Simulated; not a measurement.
# TlClO4, a composed functional: a self-consistent calculation at fixed positions

Program: an electronic-structure code (development build), plane waves with its own PAW datasets. The cell is a known structure type with other elements put in, then strained and with its atoms displaced. It was generated, and needn't be a real material.

## Input

Lengths are in Å, energies in eV and positions fractional. Keys for the starting density, mixing and convergence are left out.

```yaml
crystal:
  lattice:
    - [-2.62897, 2.693628, 3.576727]
    - [2.660151, -2.659172, 3.574311]
    - [2.640845, 2.671047, -3.551311]
  atoms:
    - { symbol: Tl, position: [0.506712, 0.481063, 0.002302] }
    - { symbol: Cl, position: [0.982412, 0.012377, 0.012941] }
    - { symbol: O, position: [0.303398, 0.308255, 0.358606] }
    - { symbol: O, position: [0.697492, 0.038391, 0.004641] }
    - { symbol: O, position: [0.940373, 0.951144, 0.667679] }
    - { symbol: O, position: [0.016513, 0.707718, 0.016778] }
kpoints:
  mp_grid: { grid: [4, 4, 5], shift: [0.0, 0.0, 0.5] }
magnetization:
  spin_polarized: false
scf:
  occupations: { method: fermi_dirac }
  lower_state_search: "off"
hamiltonian:
  pseudopotentials: { kind: paw }
  xc: { exchange: r2scan, correlation: pbe }
basis:
  ecutwfc: 500
```

## Result

- Free energy: -14804.2456 eV per cell, -2467.3743 eV per atom (its zero depends on the PAW datasets)
- Energy extrapolated to zero smearing: -14804.2456 eV per cell
- Valence electrons: 44
- k-points at the start of the run: 42
- Spin: not polarised

Electrons near each atom are the smooth valence density's integral over a sphere (radii in Å: Tl 1.40, Cl 1.28, O 0.95). The spheres may overlap, only waves up to 11 Å⁻¹ are summed, and the values aren't ionic charges.

| Atom | Electrons |
|---|---|
| Tl 1 | 11.17 |
| Cl 2 | 8.84 |
| O 3 | 5.65 |
| O 4 | 5.90 |
| O 5 | 5.76 |
| O 6 | 5.70 |

Long-wave Fourier components of the smooth valence density, as its integral over the cell times exp(-iG·r), in electrons:

| h k l | d, Å | Re | Im |
|---|---|---|---|
| 1 0 0 | 4.311 | 1.81 | 2.19 |
| 0 1 0 | 4.276 | 2.00 | -0.90 |
| 0 1 -1 | 4.272 | 2.30 | -0.89 |
| 1 0 -1 | 4.241 | 2.66 | 2.52 |
| 0 0 1 | 3.779 | 16.7 | -0.66 |
| 1 -1 0 | 3.762 | 17.6 | -0.62 |
| 1 1 -1 | 3.575 | 10.7 | 1.06 |
| 1 -1 1 | 2.682 | -0.02 | -0.77 |
| 1 -1 -1 | 2.650 | 0.78 | -1.39 |
| 1 1 0 | 2.614 | 7.38 | 13.6 |
| 2 0 -1 | 2.592 | 9.95 | -10.5 |
| 0 2 -1 | 2.591 | 8.57 | -10.7 |
| 1 1 -2 | 2.580 | 5.46 | 12.5 |
| 1 0 1 | 2.282 | -5.37 | 8.29 |

This state isn't known to be the ground state.
